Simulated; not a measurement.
# O, r2SCAN: a self-consistent calculation at fixed positions

Program: an electronic-structure code (development build), plane waves with its own PAW datasets. The system is an isolated atom, molecule or cluster in a periodic box.

## Input

Lengths are in Å, energies in eV and positions fractional. Keys for the starting density, mixing and convergence are left out.

```yaml
crystal:
  lattice:
    - [10.386171, 0.0, 0.0]
    - [0.0, 9.383041, 0.0]
    - [0.0, 0.0, 10.988083]
  atoms:
    - { symbol: O, position: [0.29986, 0.037087, 0.77122] }
kpoints:
  mp_grid: { grid: [1, 1, 1], shift: [0.0, 0.0, 0.0] }
magnetization:
  spin_polarized: false
scf:
  occupations: { method: fermi_dirac, width: 0.0876 }
  lower_state_search: "off"
hamiltonian:
  pseudopotentials: { kind: paw }
  xc: r2scan
basis:
  ecutwfc: 500
```

## Result

- Free energy: -560.5969 eV per cell, -560.5969 eV per atom (its zero depends on the PAW datasets)
- Energy extrapolated to zero smearing: -560.4296 eV per cell
- Valence electrons: 6
- k-points at the start of the run: 1
- Spin: not polarised

Electrons near each atom are the smooth valence density's integral over a sphere (radii in Å: O 0.95). The spheres may overlap, only waves up to 11 Å⁻¹ are summed, and the values aren't ionic charges.

| Atom | Electrons |
|---|---|
| O 1 | 5.02 |

Long-wave Fourier components of the smooth valence density, as its integral over the cell times exp(-iG·r), in electrons:

| h k l | d, Å | Re | Im |
|---|---|---|---|
| 0 0 1 | 10.988 | 0.77 | 5.78 |
| 1 0 0 | 10.386 | -1.79 | -5.53 |
| 0 1 0 | 9.383 | 5.61 | -1.33 |
| 1 0 1 | 7.548 | 5.09 | -2.44 |
| 1 0 -1 | 7.548 | -5.55 | 1.01 |
| 0 1 1 | 7.136 | 2.01 | 5.23 |
| 0 1 -1 | 7.136 | -0.56 | -5.57 |
| 1 1 0 | 6.963 | -2.90 | -4.77 |
| 1 -1 0 | 6.963 | -0.45 | -5.57 |
| 1 1 1 | 5.881 | 4.22 | -3.41 |
| 1 1 -1 | 5.881 | -4.97 | 2.18 |
| 1 -1 1 | 5.881 | 5.30 | -1.15 |
| 1 -1 -1 | 5.881 | -5.42 | -0.29 |
| 0 0 2 | 5.494 | -5.16 | 1.41 |

This state isn't known to be the ground state.
